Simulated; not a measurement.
# Sr2MoFeO6, a composed functional: a self-consistent calculation at fixed positions

Program: an electronic-structure code (development build), plane waves with its own PAW datasets. The cell is strained, with displaced atoms. It was generated, and needn't be a real material.

## Input

Lengths are in Å, energies in eV and positions fractional. Keys for the starting density, mixing and convergence are left out.

```yaml
crystal:
  lattice:
    - [0.037578, 5.452184, -0.018267]
    - [5.322484, 0.037578, -0.025357]
    - [2.698021, 2.757841, -3.830182]
  atoms:
    - { symbol: Sr, position: [0.754092, 0.254933, 0.491441] }
    - { symbol: Sr, position: [0.253767, 0.748663, 0.500666] }
    - { symbol: Mo, position: [0.501966, 0.496143, 0.002189] }
    - { symbol: Fe, position: [0.998101, 0.991125, 0.001187] }
    - { symbol: O, position: [0.234444, 0.23972, 0.529169] }
    - { symbol: O, position: [0.7687, 0.759326, 0.468502] }
    - { symbol: O, position: [0.244458, 0.240416, 0.002364] }
    - { symbol: O, position: [0.25274, 0.747801, 0.995349] }
    - { symbol: O, position: [0.747857, 0.751789, 0.004862] }
    - { symbol: O, position: [0.755324, 0.257722, 0.988284] }
kpoints:
  mp_grid: { grid: [4, 4, 5], shift: [0.5, 0.0, 0.0] }
magnetization:
  spin_polarized: false
scf:
  occupations: { method: fermi_dirac }
  lower_state_search: "off"
hamiltonian:
  pseudopotentials: { kind: paw }
  xc: { exchange: { slater: 0.77, rpbe: 0.23 }, correlation: lda }
basis:
  ecutwfc: 420
```

## Result

- Free energy: -19649.7989 eV per cell, -1964.9799 eV per atom (its zero depends on the PAW datasets)
- Energy extrapolated to zero smearing: -19649.7702 eV per cell
- Valence electrons: 86
- k-points at the start of the run: 40
- Spin: not polarised

Electrons near each atom are the smooth valence density's integral over a sphere (radii in Å: Sr 1.40, Mo 1.40, Fe 1.40, O 0.95). The spheres may overlap, only waves up to 11 Å⁻¹ are summed, and the values aren't ionic charges.

| Atom | Electrons |
|---|---|
| Sr 1 | 8.12 |
| Sr 2 | 8.12 |
| Mo 3 | 13.71 |
| Fe 4 | 17.67 |
| O 5 | 5.77 |
| O 6 | 5.77 |
| O 7 | 5.74 |
| O 8 | 5.78 |
| O 9 | 5.77 |
| O 10 | 5.78 |

Long-wave Fourier components of the smooth valence density, as the integral over the cell of the density times exp(-iG·r), in electrons:

| h k l | d, Å | Re | Im |
|---|---|---|---|
| 1 0 1 | 4.447 | 4.51 | 0.29 |
| 1 0 0 | 4.419 | 4.57 | 0.26 |
| 0 1 1 | 4.382 | 4.82 | 0.54 |
| 0 1 0 | 4.343 | 3.66 | 0.52 |
| 1 1 1 | 3.835 | 20.2 | 0.72 |
| 0 0 1 | 3.808 | 20.3 | -0.30 |
| 1 -1 0 | 3.782 | 20.1 | -0.79 |
| 2 0 1 | 2.726 | 17.3 | -0.62 |
| 1 1 2 | 2.718 | 17.4 | 0.98 |
| 1 1 0 | 2.687 | 17.1 | -0.19 |
| 1 -1 -1 | 2.686 | 17.2 | 0.00 |
| 1 -1 1 | 2.681 | 17.1 | -1.30 |
| 0 2 1 | 2.661 | 16.8 | 1.11 |
| 2 1 2 | 2.331 | 4.07 | 0.78 |

This state isn't known to be the ground state. Spin polarisation was switched off, and a magnetic state may lie much lower.
